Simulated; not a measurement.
# Ag4Sb2, r2SCAN: a self-consistent calculation at fixed positions

Program: an electronic-structure code (development build), plane waves with its own PAW datasets. The cell is a crystal's, with a point defect. It was generated, and needn't be a real material.

## Input

Lengths are in Å, energies in eV and positions fractional. Keys for the starting density, mixing and convergence are left out.

```yaml
crystal:
  lattice:
    - [2.351638, 4.048687, 0.040622]
    - [-2.318438, 4.029519, -0.061338]
    - [0.166563, -2.713572, 7.955169]
  atoms:
    - { symbol: Ag, position: [0.179767, 0.134669, 0.462938] }
    - { symbol: Ag, position: [0.798004, 0.905777, 0.580965] }
    - { symbol: Ag, position: [0.463195, 0.449736, 0.305243] }
    - { symbol: Ag, position: [0.597697, 0.523026, 0.70713] }
    - { symbol: Sb, position: [0.261751, 0.308428, 0.784889] }
    - { symbol: Sb, position: [0.699085, 0.777172, 0.216085] }
kpoints:
  mp_grid: { grid: [5, 5, 3], shift: [0.0, 0.0, 0.0] }
magnetization:
  spin_polarized: false
scf:
  occupations: { method: fermi_dirac }
  lower_state_search: "off"
hamiltonian:
  pseudopotentials: { kind: paw }
  xc: r2scan
basis:
  ecutwfc: 500
```

## Result

- Free energy: -43412.0895 eV per cell, -7235.3482 eV per atom (its zero depends on the PAW datasets)
- Energy extrapolated to zero smearing: -43412.0432 eV per cell
- Valence electrons: 106
- k-points at the start of the run: 38
- Spin: not polarised

Electrons near each atom are the smooth valence density's integral over a sphere (radii in Å: Ag 1.40, Sb 1.40). The spheres may overlap, only waves up to 11 Å⁻¹ are summed, and the values aren't ionic charges.

| Atom | Electrons |
|---|---|
| Ag 1 | 18.18 |
| Ag 2 | 18.19 |
| Ag 3 | 18.12 |
| Ag 4 | 18.23 |
| Sb 5 | 13.18 |
| Sb 6 | 13.04 |

Long-wave Fourier components of the smooth valence density, as its integral over the cell times exp(-iG·r), in electrons:

| h k l | d, Å | Re | Im |
|---|---|---|---|
| 0 0 1 | 7.942 | -37.7 | 4.95 |
| 1 0 0 | 4.022 | -20.1 | 5.42 |
| 1 1 -1 | 3.986 | -3.11 | 2.97 |
| 0 0 2 | 3.971 | -22.5 | -3.98 |
| 0 1 0 | 3.943 | -8.63 | -4.79 |
| 0 1 -1 | 3.862 | -19.0 | 7.22 |
| 1 1 0 | 3.819 | -6.80 | 1.07 |
| 1 0 -1 | 3.798 | -1.61 | -5.61 |
| 1 0 1 | 3.409 | -3.73 | 4.10 |
| 1 1 -2 | 3.352 | -12.7 | -7.67 |
| 0 1 1 | 3.274 | -4.81 | 1.85 |
| 0 1 -2 | 3.139 | 14.2 | 4.82 |
| 1 1 1 | 3.073 | -0.69 | 0.15 |
| 1 0 -2 | 3.035 | 0.07 | -5.12 |

This state isn't known to be the ground state.
